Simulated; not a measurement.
# Co5DyAu3Cl3, r2SCAN: a self-consistent calculation at fixed positions

Program: an electronic-structure code (development build), plane waves with its own PAW datasets. The cell is a stack of two films. It was generated, and needn't be a real material.

## Input

Lengths are in Å, energies in eV and positions fractional. Keys for the starting density, mixing and convergence are left out.

```yaml
crystal:
  lattice:
    - [3.675793, -0.047486, 0.034927]
    - [-0.062823, 5.028929, 0.090532]
    - [0.114886, 0.225092, 12.63766]
  atoms:
    - { symbol: Co, position: [0.714897, 0.659076, 0.157279] }
    - { symbol: Co, position: [0.738753, 0.138076, 0.275862] }
    - { symbol: Co, position: [0.1543, 0.872436, 0.226856] }
    - { symbol: Co, position: [0.111089, 0.583057, 0.026179] }
    - { symbol: Co, position: [0.179417, 0.322812, 0.228964] }
    - { symbol: Dy, position: [0.613349, 0.119182, 0.053102] }
    - { symbol: Au, position: [0.7778, 0.411452, 0.448807] }
    - { symbol: Au, position: [0.778147, 0.900995, 0.632253] }
    - { symbol: Au, position: [0.843968, 0.430736, 0.86744] }
    - { symbol: Cl, position: [0.223013, 0.920624, 0.43273] }
    - { symbol: Cl, position: [0.278194, 0.4397, 0.637313] }
    - { symbol: Cl, position: [0.277948, 0.913427, 0.857193] }
kpoints:
  mp_grid: { grid: [5, 4, 2], shift: [0.5, 0.0, 0.0] }
magnetization:
  spin_polarized: false
scf:
  occupations: { method: fermi_dirac }
  lower_state_search: standard
hamiltonian:
  pseudopotentials: { kind: paw }
  xc: r2scan
basis:
  ecutwfc: 500
```

## Result

- Free energy: -79005.6320 eV per cell, -6583.8027 eV per atom (its zero depends on the PAW datasets)
- Energy extrapolated to zero smearing: -79005.2526 eV per cell
- Valence electrons: 183
- k-points at the start of the run: 22
- Spin: not polarised

Electrons near each atom are the smooth valence density's integral over a sphere (radii in Å: Co 1.39, Dy 1.40, Au 1.40, Cl 1.28). The spheres may overlap, only waves up to 11 Å⁻¹ are summed, and the values aren't ionic charges.

| Atom | Electrons |
|---|---|
| Co 1 | 16.88 |
| Co 2 | 17.28 |
| Co 3 | 17.02 |
| Co 4 | 16.54 |
| Co 5 | 17.19 |
| Dy 6 | 17.85 |
| Au 7 | 17.62 |
| Au 8 | 17.49 |
| Au 9 | 17.75 |
| Cl 10 | 6.12 |
| Cl 11 | 6.09 |
| Cl 12 | 6.14 |

Long-wave Fourier components of the smooth valence density, as its integral over the cell times exp(-iG·r), in electrons:

| h k l | d, Å | Re | Im |
|---|---|---|---|
| 0 0 1 | 12.630 | 21.9 | -43.4 |
| 0 0 2 | 6.315 | -10.6 | -19.5 |
| 0 1 0 | 5.025 | -6.26 | -7.60 |
| 0 1 1 | 4.728 | -20.4 | -3.80 |
| 0 1 -1 | 4.612 | -0.89 | 10.7 |
| 0 0 3 | 4.210 | -8.55 | 22.4 |
| 0 1 2 | 4.003 | 3.78 | -12.8 |
| 0 1 -2 | 3.865 | -41.8 | 16.0 |
| 1 0 0 | 3.674 | 21.0 | 29.1 |
| 1 0 1 | 3.546 | -4.84 | -11.1 |
| 1 0 -1 | 3.510 | 7.35 | -4.66 |
| 0 1 3 | 3.286 | 24.2 | 9.43 |
| 1 0 2 | 3.203 | -6.06 | 18.0 |
| 0 1 -3 | 3.171 | 16.4 | -17.0 |

This state isn't known to be the ground state.
